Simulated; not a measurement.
# O6K2B2Ca, PBE: a self-consistent calculation at fixed positions

Program: an electronic-structure code (development build), plane waves with its own PAW datasets. The cell is a known structure type with other elements put in, at an estimated volume. It was generated, and needn't be a real material.

## Input

Lengths are in Å, energies in eV and positions fractional. Keys for the starting density, mixing and convergence are left out.

```yaml
crystal:
  lattice:
    - [0.0, 5.380495, 0.0]
    - [4.772316, -2.690247, 0.0]
    - [-1.548051, 2.690247, -5.726819]
  atoms:
    - { symbol: O, position: [0.278, 0.378, 0.822] }
    - { symbol: O, position: [0.722, 0.622, 0.178] }
    - { symbol: K, position: [0.21117, 0.73919, 0.31685] }
    - { symbol: K, position: [0.78883, 0.26081, 0.68315] }
    - { symbol: O, position: [0.297, 0.7617, 0.7257] }
    - { symbol: O, position: [0.261, 0.2383, 0.2743] }
    - { symbol: O, position: [0.703, 0.2383, 0.2743] }
    - { symbol: O, position: [0.739, 0.7617, 0.7257] }
    - { symbol: B, position: [0.437, 0.626, 0.752] }
    - { symbol: B, position: [0.563, 0.374, 0.248] }
    - { symbol: Ca, position: [0.0, 0.0, 0.0] }
kpoints:
  mp_grid: { grid: [4, 4, 3], shift: [0.5, 0.0, 0.5] }
magnetization:
  spin_polarized: false
scf:
  occupations: { method: fermi_dirac, width: 0.0285 }
  lower_state_search: "off"
hamiltonian:
  pseudopotentials: { kind: paw }
  xc: pbe
basis:
  ecutwfc: 420
```

## Result

- Free energy: -8616.8853 eV per cell, -783.3532 eV per atom (its zero depends on the PAW datasets)
- Energy extrapolated to zero smearing: -8616.8713 eV per cell
- Valence electrons: 70
- k-points at the start of the run: 24
- Spin: not polarised

Electrons near each atom are the smooth valence density's integral over a sphere (radii in Å: O 0.95, K 1.40, B 1.15, Ca 1.40). The spheres may overlap, only waves up to 11 Å⁻¹ are summed, and the values aren't ionic charges.

| Atom | Electrons |
|---|---|
| O 1 | 5.78 |
| O 2 | 5.78 |
| K 3 | 7.88 |
| K 4 | 7.88 |
| O 5 | 5.77 |
| O 6 | 5.77 |
| O 7 | 5.77 |
| O 8 | 5.77 |
| B 9 | 5.43 |
| B 10 | 5.43 |
| Ca 11 | 8.69 |

Long-wave Fourier components of the smooth valence density, as its integral over the cell times exp(-iG·r), in electrons:

| h k l | d, Å | Re | Im |
|---|---|---|---|
| 0 0 1 | 5.727 | 3.63 | 0.00 |
| 0 1 0 | 4.607 | -2.39 | 0.00 |
| 1 0 0 | 4.518 | 1.42 | 0.00 |
| 1 -1 1 | 4.518 | 1.42 | 0.00 |
| 0 1 -1 | 4.159 | 8.80 | 0.00 |
| 1 0 1 | 4.121 | 4.42 | 0.00 |
| 1 -1 0 | 4.121 | 4.42 | 0.00 |
| 0 1 1 | 3.204 | -1.69 | 0.00 |
| 1 0 -1 | 3.161 | 5.14 | 0.00 |
| 1 -1 2 | 3.161 | 5.14 | 0.00 |
| 0 0 2 | 2.863 | -25.3 | 0.00 |
| 0 1 -2 | 2.779 | 7.06 | 0.00 |
| 1 0 2 | 2.776 | 23.1 | 0.00 |
| 1 -1 -1 | 2.776 | 23.1 | 0.00 |

This state isn't known to be the ground state.
